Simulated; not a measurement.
# CH2, PBE: a self-consistent calculation at fixed positions

Program: an electronic-structure code (development build), plane waves with its own PAW datasets. The system is an isolated atom, molecule or cluster in a periodic box.

## Input

Lengths are in Å, energies in eV and positions fractional. Keys for the starting density, mixing and convergence are left out.

```yaml
crystal:
  lattice:
    - [8.953683, 0.0, 0.0]
    - [0.0, 8.84726, 0.0]
    - [0.0, 0.0, 8.307982]
  atoms:
    - { symbol: C, position: [0.546607107, 0.551730106, 0.519775479], spin: 2.0 }
    - { symbol: H, position: [0.431176731, 0.570594668, 0.503778923] }
    - { symbol: H, position: [0.568823269, 0.429405332, 0.480224521] }
kpoints:
  mp_grid: { grid: [1, 1, 1], shift: [0.0, 0.0, 0.0] }
magnetization:
  spin_polarized: true
scf:
  occupations: { method: gaussian, width: 0.0267 }
hamiltonian:
  pseudopotentials: { kind: paw }
  xc: pbe
basis:
  ecutwfc: 420
```

## Result

- Free energy: -278.3144 eV per cell, -92.7715 eV per atom (its zero depends on the PAW datasets)
- Energy extrapolated to zero smearing: -278.3144 eV per cell
- Valence electrons: 6
- k-points at the start of the run: 1
- Spin: collinear
- Total spin moment of the cell: about 2.0 μB

Electrons near each atom are the smooth valence density's integral over a sphere (radii in Å: C 1.06, H 0.66). The spheres may overlap, only waves up to 11 Å⁻¹ are summed, and the values aren't ionic charges. The spin moments are the program's own, from other spheres that don't overlap.

| Atom | Electrons | Spin moment, μB |
|---|---|---|
| C 1 | 3.73 | 0.33 |
| H 2 | 0.90 | 0.01 |
| H 3 | 0.79 | 0.01 |

Long-wave Fourier components of the smooth valence density, as its integral over the cell times exp(-iG·r), in electrons:

| h k l | d, Å | Re | Im |
|---|---|---|---|
| 1 0 0 | 8.954 | -5.31 | 1.13 |
| 0 1 0 | 8.847 | -5.25 | 1.24 |
| 0 0 1 | 8.308 | -5.50 | 0.39 |
| 1 1 0 | 6.293 | 4.62 | -2.11 |
| 1 -1 0 | 6.293 | 4.69 | 0.11 |
| 1 0 1 | 6.090 | 4.82 | -1.38 |
| 1 0 -1 | 6.090 | 4.94 | -0.67 |
| 0 1 1 | 6.056 | 4.66 | -1.48 |
| 0 1 -1 | 6.056 | 5.00 | -0.78 |
| 1 1 1 | 5.016 | -4.07 | 2.20 |
| 1 1 -1 | 5.016 | -4.48 | 1.65 |
| 1 -1 1 | 5.016 | -4.40 | 0.25 |
| 1 -1 -1 | 5.016 | -4.22 | -0.46 |
| 2 0 0 | 4.477 | 3.65 | -1.73 |

This state isn't known to be the ground state.
